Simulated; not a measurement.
# Hf3, r2SCAN: a self-consistent calculation at fixed positions

Program: an electronic-structure code (development build), plane waves with its own PAW datasets. The system is an isolated atom, molecule or cluster in a periodic box.

## Input

Lengths are in Å, energies in eV and positions fractional. Keys for the starting density, mixing and convergence are left out.

```yaml
crystal:
  lattice:
    - [14.905505, 0.0, 0.0]
    - [0.0, 14.905505, 0.0]
    - [0.0, 0.0, 14.905505]
  atoms:
    - { symbol: Hf, position: [0.5, 0.5, 0.5] }
    - { symbol: Hf, position: [0.389245313, 0.610754687, 0.638873258] }
    - { symbol: Hf, position: [0.610754687, 0.610754687, 0.361126742] }
kpoints:
  mp_grid: { grid: [1, 1, 1], shift: [0.0, 0.0, 0.0] }
magnetization:
  spin_polarized: false
scf:
  occupations: { method: fermi_dirac }
  lower_state_search: "off"
hamiltonian:
  pseudopotentials: { kind: paw }
  xc: r2scan
basis:
  ecutwfc: 500
```

## Result

- Free energy: -47181.9265 eV per cell, -15727.3088 eV per atom (its zero depends on the PAW datasets)
- Energy extrapolated to zero smearing: -47181.7465 eV per cell
- Valence electrons: 78
- k-points at the start of the run: 1
- Spin: not polarised

Electrons near each atom are the smooth valence density's integral over a sphere (radii in Å: Hf 1.40). The spheres may overlap, only waves up to 11 Å⁻¹ are summed, and the values aren't ionic charges.

| Atom | Electrons |
|---|---|
| Hf 1 | 23.66 |
| Hf 2 | 23.61 |
| Hf 3 | 23.61 |

Long-wave Fourier components of the smooth valence density, as its integral over the cell times exp(-iG·r), in electrons:

| h k l | d, Å | Re | Im |
|---|---|---|---|
| 0 0 1 | 14.905 | -58.2 | 0.00 |
| 0 1 0 | 14.905 | -64.5 | 32.6 |
| 1 0 0 | 14.905 | -64.5 | 0.00 |
| 0 1 1 | 10.540 | 49.6 | -20.6 |
| 0 1 -1 | 10.540 | 49.6 | -20.6 |
| 1 0 1 | 10.540 | 73.9 | 0.00 |
| 1 0 -1 | 10.540 | 25.2 | 0.00 |
| 1 1 0 | 10.540 | 54.3 | -24.5 |
| 1 -1 0 | 10.540 | 54.3 | 24.5 |
| 1 1 1 | 8.606 | -61.3 | 30.8 |
| 1 1 -1 | 8.606 | -24.7 | 0.28 |
| 1 -1 1 | 8.606 | -61.3 | -30.8 |
| 1 -1 -1 | 8.606 | -24.7 | -0.28 |
| 0 0 2 | 7.453 | 15.9 | 0.00 |

This state isn't known to be the ground state.
